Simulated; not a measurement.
# As2Na6, revPBE: a self-consistent calculation at fixed positions

Program: an electronic-structure code (development build), plane waves with its own PAW datasets. The cell is a slab in vacuum. It was generated, and needn't be a real material.

## Input

Lengths are in Å, energies in eV and positions fractional. Keys for the starting density, mixing and convergence are left out.

```yaml
crystal:
  lattice:
    - [4.76854, 0.0, 0.0]
    - [2.35033, -4.107344, 0.0]
    - [0.0, 0.0, 14.99125]
  atoms:
    - { symbol: As, position: [0.246357, 0.175578, 0.165004] }
    - { symbol: As, position: [0.495468, 0.610712, 0.428997] }
    - { symbol: Na, position: [0.553795, 0.53889, 0.027509] }
    - { symbol: Na, position: [0.844932, 0.939578, 0.291791] }
    - { symbol: Na, position: [0.52477, 0.565309, 0.23855] }
    - { symbol: Na, position: [0.860589, 0.877771, 0.493538] }
    - { symbol: Na, position: [0.894198, 0.885252, 0.089859] }
    - { symbol: Na, position: [0.179316, 0.201787, 0.357701] }
kpoints:
  mp_grid: { grid: [4, 5, 1], shift: [0.0, 0.0, 0.0] }
magnetization:
  spin_polarized: false
scf:
  occupations: { method: gaussian, width: 0.1561 }
  lower_state_search: "off"
hamiltonian:
  pseudopotentials: { kind: paw }
  xc: revpbe
basis:
  ecutwfc: 420
```

## Result

- Free energy: -18651.7226 eV per cell, -2331.4653 eV per atom (its zero depends on the PAW datasets)
- Energy extrapolated to zero smearing: -18651.7022 eV per cell
- Valence electrons: 84
- k-points at the start of the run: 11
- Spin: not polarised

Electrons near each atom are the smooth valence density's integral over a sphere (radii in Å: As 1.40, Na 1.40). The spheres may overlap, only waves up to 11 Å⁻¹ are summed, and the values aren't ionic charges.

| Atom | Electrons |
|---|---|
| As 1 | 14.02 |
| As 2 | 14.00 |
| Na 3 | 8.21 |
| Na 4 | 8.31 |
| Na 5 | 8.45 |
| Na 6 | 8.30 |
| Na 7 | 8.35 |
| Na 8 | 8.44 |

Long-wave Fourier components of the smooth valence density, as the integral over the cell of the density times exp(-iG·r), in electrons:

| h k l | d, Å | Re | Im |
|---|---|---|---|
| 0 0 1 | 14.991 | -5.76 | -50.0 |
| 0 0 2 | 7.496 | 4.51 | 0.06 |
| 0 0 3 | 4.997 | -7.20 | -16.2 |
| 1 0 0 | 4.139 | -8.29 | 0.69 |
| 1 1 0 | 4.109 | 8.17 | -4.49 |
| 0 1 0 | 4.107 | 2.15 | 7.33 |
| 1 0 1 | 3.990 | -4.72 | 1.07 |
| 1 0 -1 | 3.990 | 6.27 | -6.22 |
| 1 1 1 | 3.963 | -8.23 | -0.66 |
| 1 1 -1 | 3.963 | 2.66 | -0.10 |
| 0 1 1 | 3.961 | -2.79 | -11.9 |
| 0 1 -1 | 3.961 | 2.44 | -3.54 |
| 0 0 4 | 3.748 | 3.22 | 4.78 |
| 1 0 2 | 3.623 | -5.61 | 4.51 |

This state isn't known to be the ground state.
